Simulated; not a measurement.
# Ag2InSc, r2SCAN: a self-consistent calculation at fixed positions

Program: an electronic-structure code (development build), plane waves with its own PAW datasets. The cell is a known structure type with other elements put in, at an estimated volume. It was generated, and needn't be a real material.

## Input

Lengths are in Å, energies in eV and positions fractional. Keys for the starting density, mixing and convergence are left out.

```yaml
crystal:
  lattice:
    - [0.0, 3.352961, 3.352961]
    - [3.352961, 0.0, 3.352961]
    - [3.352961, 3.352961, 0.0]
  atoms:
    - { symbol: Ag, position: [0.25, 0.25, 0.25] }
    - { symbol: Ag, position: [0.75, 0.75, 0.75] }
    - { symbol: In, position: [0.0, 0.0, 0.0] }
    - { symbol: Sc, position: [0.5, 0.5, 0.5] }
kpoints:
  mp_grid: { grid: [5, 5, 5], shift: [0.0, 0.0, 0.0] }
magnetization:
  spin_polarized: false
scf:
  occupations: { method: fermi_dirac, width: 0.0867 }
  lower_state_search: "off"
hamiltonian:
  pseudopotentials: { kind: paw }
  xc: r2scan
basis:
  ecutwfc: 500
```

## Result

- Free energy: -22961.6735 eV per cell, -5740.4184 eV per atom (its zero depends on the PAW datasets)
- Energy extrapolated to zero smearing: -22961.6544 eV per cell
- Valence electrons: 62
- k-points at the start of the run: 10
- Spin: not polarised

Electrons near each atom are the smooth valence density's integral over a sphere (radii in Å: Ag 1.40, In 1.40, Sc 1.40). The spheres may overlap, only waves up to 11 Å⁻¹ are summed, and the values aren't ionic charges.

| Atom | Electrons |
|---|---|
| Ag 1 | 18.21 |
| Ag 2 | 18.21 |
| In 3 | 11.56 |
| Sc 4 | 9.48 |

Long-wave Fourier components of the smooth valence density, as its integral over the cell times exp(-iG·r), in electrons:

| h k l | d, Å | Re | Im |
|---|---|---|---|
| 0 0 1 | 3.872 | 1.61 | 0.00 |
| 0 1 0 | 3.872 | 1.61 | 0.00 |
| 1 0 0 | 3.872 | 1.61 | 0.00 |
| 1 1 1 | 3.872 | 1.61 | 0.00 |
| 0 1 1 | 3.353 | -12.1 | 0.00 |
| 1 0 1 | 3.353 | -12.1 | 0.00 |
| 1 1 0 | 3.353 | -12.1 | 0.00 |
| 1 2 1 | 2.371 | 31.4 | 0.00 |
| 2 1 1 | 2.371 | 31.4 | 0.00 |
| 0 1 -1 | 2.371 | 31.4 | 0.00 |
| 1 0 -1 | 2.371 | 31.4 | 0.00 |
| 1 1 2 | 2.371 | 31.4 | 0.00 |
| 1 -1 0 | 2.371 | 31.4 | 0.00 |
| 0 1 2 | 2.022 | 0.66 | 0.00 |

This state isn't known to be the ground state.
